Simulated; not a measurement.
# Sc2Au2Si2, r2SCAN: a self-consistent calculation at fixed positions

Program: an electronic-structure code (development build), plane waves with its own PAW datasets. The cell is strained, with displaced atoms. It was generated, and needn't be a real material.

## Input

Lengths are in Å, energies in eV and positions fractional. Keys for the starting density, mixing and convergence are left out.

```yaml
crystal:
  lattice:
    - [4.297123, -0.154069, -0.13561]
    - [-2.281989, 3.719564, 0.155242]
    - [-0.21903, 0.163072, 6.942489]
  atoms:
    - { symbol: Sc, position: [0.992018, 0.002306, 0.50289] }
    - { symbol: Au, position: [0.668183, 0.344274, 0.209315] }
    - { symbol: Au, position: [0.678401, 0.335806, 0.789923] }
    - { symbol: Sc, position: [0.99727, 0.00199, 0.012359] }
    - { symbol: Si, position: [0.322552, 0.654854, 0.296771] }
    - { symbol: Si, position: [0.338971, 0.672968, 0.706244] }
kpoints:
  mp_grid: { grid: [5, 5, 3], shift: [0.0, 0.5, 0.5] }
magnetization:
  spin_polarized: false
scf:
  occupations: { method: fermi_dirac }
  lower_state_search: "off"
hamiltonian:
  pseudopotentials: { kind: paw }
  xc: r2scan
basis:
  ecutwfc: 500
```

## Result

- Free energy: -31890.8317 eV per cell, -5315.1386 eV per atom (its zero depends on the PAW datasets)
- Energy extrapolated to zero smearing: -31890.8124 eV per cell
- Valence electrons: 68
- k-points at the start of the run: 38
- Spin: not polarised

Electrons near each atom are the smooth valence density's integral over a sphere (radii in Å: Sc 1.40, Au 1.40, Si 1.40). The spheres may overlap, only waves up to 11 Å⁻¹ are summed, and the values aren't ionic charges.

| Atom | Electrons |
|---|---|
| Sc 1 | 9.53 |
| Au 2 | 18.16 |
| Au 3 | 18.12 |
| Sc 4 | 9.52 |
| Si 5 | 3.52 |
| Si 6 | 3.49 |

Long-wave Fourier components of the smooth valence density, as the integral over the cell of the density times exp(-iG·r), in electrons:

| h k l | d, Å | Re | Im |
|---|---|---|---|
| 0 0 1 | 6.927 | 6.81 | -0.53 |
| 1 -1 0 | 3.808 | -0.75 | -20.3 |
| 0 1 0 | 3.633 | -1.73 | -20.2 |
| 1 0 0 | 3.581 | 0.34 | 21.5 |
| 0 0 2 | 3.463 | -11.5 | -1.42 |
| 1 -1 -1 | 3.451 | -2.15 | -4.99 |
| 0 1 1 | 3.277 | -2.73 | -5.72 |
| 1 -1 1 | 3.234 | -3.45 | -8.02 |
| 1 0 -1 | 3.219 | -2.09 | 5.78 |
| 0 1 -1 | 3.160 | -3.21 | -6.03 |
| 1 0 1 | 3.144 | -2.91 | 5.97 |
| 1 -1 -2 | 2.666 | 21.3 | 16.8 |
| 0 1 2 | 2.564 | 20.7 | 12.9 |
| 1 0 -2 | 2.526 | 18.9 | -13.3 |

This state isn't known to be the ground state.
